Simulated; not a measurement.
# Zn2H2CaP2, r2SCAN: a self-consistent calculation at fixed positions

Program: an electronic-structure code (development build), plane waves with its own PAW datasets. The cell is a known structure type with other elements put in, at an estimated volume, with no exact symmetry. It was generated, and needn't be a real material.

## Input

Lengths are in Å, energies in eV and positions fractional. Keys for the starting density, mixing and convergence are left out.

```yaml
crystal:
  lattice:
    - [2.55156286, 4.46991846, 0.0346555]
    - [-2.64687271, 4.52494559, 0.0301916]
    - [0.00661011, 0.05543584, 7.84987485]
  atoms:
    - { symbol: Zn, position: [0.674312, 0.657179, 0.699607] }
    - { symbol: Zn, position: [0.338019, 0.329045, 0.296845] }
    - { symbol: H, position: [0.666633, 0.66322, 0.447808] }
    - { symbol: H, position: [0.335968, 0.327352, 0.553093] }
    - { symbol: Ca, position: [0.992559, 0.002414, 0.997595] }
    - { symbol: P, position: [0.672393, 0.66772, 0.251607] }
    - { symbol: P, position: [0.33194, 0.330631, 0.750768] }
kpoints:
  mp_grid: { grid: [4, 4, 3], shift: [0.0, 0.5, 0.5] }
magnetization:
  spin_polarized: false
scf:
  occupations: { method: fermi_dirac }
  lower_state_search: "off"
hamiltonian:
  pseudopotentials: { kind: paw }
  xc: r2scan
basis:
  ecutwfc: 500
```

## Result

- Free energy: -10021.3616 eV per cell, -1431.6231 eV per atom (its zero depends on the PAW datasets)
- Energy extrapolated to zero smearing: -10021.3006 eV per cell
- Valence electrons: 46
- k-points at the start of the run: 24
- Spin: not polarised

Electrons near each atom are the smooth valence density's integral over a sphere (radii in Å: Zn 1.40, H 0.66, Ca 1.40, P 1.39). The spheres may overlap, only waves up to 11 Å⁻¹ are summed, and the values aren't ionic charges.

| Atom | Electrons |
|---|---|
| Zn 1 | 10.84 |
| Zn 2 | 10.83 |
| H 3 | 0.67 |
| H 4 | 0.66 |
| Ca 5 | 8.17 |
| P 6 | 4.25 |
| P 7 | 4.25 |

Long-wave Fourier components of the smooth valence density, as its integral over the cell times exp(-iG·r), in electrons:

| h k l | d, Å | Re | Im |
|---|---|---|---|
| 0 0 1 | 7.849 | 0.15 | 0.06 |
| 0 1 0 | 4.542 | -7.11 | -0.60 |
| 1 1 0 | 4.496 | -6.95 | 0.20 |
| 1 0 0 | 4.459 | -6.59 | 0.77 |
| 0 1 1 | 3.941 | -0.05 | -0.68 |
| 1 1 1 | 3.926 | 20.8 | 0.68 |
| 0 0 2 | 3.925 | -13.6 | -0.07 |
| 0 1 -1 | 3.922 | 20.5 | 0.34 |
| 1 0 1 | 3.892 | -0.47 | 0.66 |
| 1 1 -1 | 3.878 | -0.65 | 0.22 |
| 1 0 -1 | 3.863 | 20.5 | -0.69 |
| 1 1 2 | 2.978 | 5.90 | 0.26 |
| 0 1 2 | 2.978 | 21.4 | 1.05 |
| 0 1 -2 | 2.962 | 6.12 | -0.24 |

This state isn't known to be the ground state.
